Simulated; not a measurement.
# Bi2Sb2Ag7, r2SCAN: a self-consistent calculation at fixed positions

Program: an electronic-structure code (development build), plane waves with its own PAW datasets. The cell is a crystal's, with a point defect. It was generated, and needn't be a real material.

## Input

Lengths are in Å, energies in eV and positions fractional. Keys for the starting density, mixing and convergence are left out.

```yaml
crystal:
  lattice:
    - [-0.020109, 5.643877, -0.036206]
    - [6.209958, -0.022473, 0.022073]
    - [-1.840786, 2.871537, -7.052408]
  atoms:
    - { symbol: Bi, position: [0.756918, 0.750472, 0.503787] }
    - { symbol: Bi, position: [0.254513, 0.23684, 0.492471] }
    - { symbol: Sb, position: [0.98602, 0.002239, 0.002344] }
    - { symbol: Sb, position: [0.517322, 0.50123, 0.006263] }
    - { symbol: Ag, position: [0.993511, 0.975824, 0.695111] }
    - { symbol: Ag, position: [0.189234, 0.529037, 0.299143] }
    - { symbol: Ag, position: [0.814003, 0.469285, 0.694287] }
    - { symbol: Ag, position: [0.347385, 0.182305, 0.867547] }
    - { symbol: Ag, position: [0.715468, 0.319833, 0.133255] }
    - { symbol: Ag, position: [0.635983, 0.82498, 0.130621] }
    - { symbol: Ag, position: [0.269371, 0.676787, 0.874921] }
kpoints:
  mp_grid: { grid: [4, 3, 3], shift: [0.0, 0.0, 0.0] }
magnetization:
  spin_polarized: false
scf:
  occupations: { method: fermi_dirac }
  lower_state_search: "off"
hamiltonian:
  pseudopotentials: { kind: paw }
  xc: r2scan
basis:
  ecutwfc: 500
```

## Result

- Free energy: -91034.3880 eV per cell, -8275.8535 eV per atom (its zero depends on the PAW datasets)
- Energy extrapolated to zero smearing: -91034.2971 eV per cell
- Valence electrons: 193
- k-points at the start of the run: 19
- Spin: not polarised

Electrons near each atom are the smooth valence density's integral over a sphere (radii in Å: Bi 1.40, Sb 1.40, Ag 1.40). The spheres may overlap, only waves up to 11 Å⁻¹ are summed, and the values aren't ionic charges.

| Atom | Electrons |
|---|---|
| Bi 1 | 13.03 |
| Bi 2 | 12.96 |
| Sb 3 | 14.13 |
| Sb 4 | 14.39 |
| Ag 5 | 18.46 |
| Ag 6 | 18.42 |
| Ag 7 | 18.40 |
| Ag 8 | 18.40 |
| Ag 9 | 18.63 |
| Ag 10 | 18.59 |
| Ag 11 | 18.36 |

Long-wave Fourier components of the smooth valence density, as its integral over the cell times exp(-iG·r), in electrons:

| h k l | d, Å | Re | Im |
|---|---|---|---|
| 0 0 1 | 7.027 | 31.0 | 14.7 |
| 0 1 0 | 6.004 | -15.5 | 1.89 |
| 0 1 -1 | 5.279 | 0.82 | -15.8 |
| 1 0 1 | 5.260 | -14.9 | 18.3 |
| 1 0 0 | 5.215 | 3.47 | 1.62 |
| 1 -1 1 | 4.166 | 26.2 | 17.6 |
| 1 1 0 | 4.128 | 9.43 | 3.20 |
| 0 1 1 | 4.080 | 6.21 | 13.6 |
| 1 1 1 | 3.775 | 51.3 | 11.8 |
| 1 -1 0 | 3.770 | 28.1 | -2.74 |
| 1 0 2 | 3.627 | 50.3 | -5.32 |
| 1 0 -1 | 3.583 | -33.9 | -15.4 |
| 0 0 2 | 3.514 | 1.95 | -10.4 |
| 0 1 -2 | 3.439 | 11.9 | 8.04 |

This state isn't known to be the ground state.
